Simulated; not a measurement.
# Nb2Br8, PBE: a self-consistent calculation at fixed positions

Program: an electronic-structure code (development build), plane waves with its own PAW datasets. The cell matches entry 7702079 of the Crystallography Open Database, at 0.984 times its volume per atom.

## Input

Lengths are in Å, energies in eV and positions fractional. Keys for the starting density, mixing and convergence are left out.

```yaml
crystal:
  lattice:
    - [0.0, 7.144426, 0.0]
    - [4.103631, -3.572213, 4.653273]
    - [4.463095, 3.572213, -4.653273]
  atoms:
    - { symbol: Nb, position: [0.2168, 0.0, 0.0] }
    - { symbol: Nb, position: [0.7832, 0.0, 0.0] }
    - { symbol: Br, position: [0.2175, 0.2574, 0.8224] }
    - { symbol: Br, position: [0.7825, 0.7426, 0.1776] }
    - { symbol: Br, position: [0.29182, 0.74746, 0.69362] }
    - { symbol: Br, position: [0.23798, 0.25254, 0.30638] }
    - { symbol: Br, position: [0.70818, 0.25254, 0.30638] }
    - { symbol: Br, position: [0.76202, 0.74746, 0.69362] }
    - { symbol: Br, position: [0.6951, 0.2212, 0.831] }
    - { symbol: Br, position: [0.3049, 0.7788, 0.169] }
kpoints:
  mp_grid: { grid: [3, 3, 3], shift: [0.0, 0.0, 0.5] }
magnetization:
  spin_polarized: false
scf:
  occupations: { method: fermi_dirac }
  lower_state_search: "off"
hamiltonian:
  pseudopotentials: { kind: paw }
  xc: pbe
basis:
  ecutwfc: 420
```

## Result

- Free energy: -31378.8072 eV per cell, -3137.8807 eV per atom (its zero depends on the PAW datasets)
- Energy extrapolated to zero smearing: -31378.8017 eV per cell
- Valence electrons: 82
- k-points at the start of the run: 10
- Spin: not polarised

Electrons near each atom are the smooth valence density's integral over a sphere (radii in Å: Nb 1.40, Br 1.40). The spheres may overlap, only waves up to 11 Å⁻¹ are summed, and the values aren't ionic charges.

| Atom | Electrons |
|---|---|
| Nb 1 | 11.30 |
| Nb 2 | 11.30 |
| Br 3 | 6.14 |
| Br 4 | 6.14 |
| Br 5 | 6.11 |
| Br 6 | 6.11 |
| Br 7 | 6.11 |
| Br 8 | 6.11 |
| Br 9 | 6.10 |
| Br 10 | 6.10 |

Long-wave Fourier components of the smooth valence density, as its integral over the cell times exp(-iG·r), in electrons:

| h k l | d, Å | Re | Im |
|---|---|---|---|
| 0 0 1 | 6.425 | 24.5 | 0.00 |
| 0 1 0 | 6.183 | 22.8 | 0.00 |
| 1 0 0 | 5.667 | 0.87 | 0.00 |
| 1 -1 1 | 5.667 | 0.87 | 0.00 |
| 1 0 1 | 5.485 | 4.28 | 0.00 |
| 1 -1 0 | 5.485 | 4.28 | 0.00 |
| 0 1 -1 | 4.653 | 20.9 | 0.00 |
| 0 1 1 | 4.280 | 17.3 | 0.00 |
| 1 0 -1 | 3.592 | 3.10 | 0.00 |
| 1 -1 2 | 3.592 | 3.10 | 0.00 |
| 2 -1 1 | 3.572 | -14.0 | 0.00 |
| 1 1 0 | 3.506 | 2.23 | 0.00 |
| 1 -2 1 | 3.506 | 2.23 | 0.00 |
| 1 0 2 | 3.455 | 4.50 | 0.00 |

This state isn't known to be the ground state.
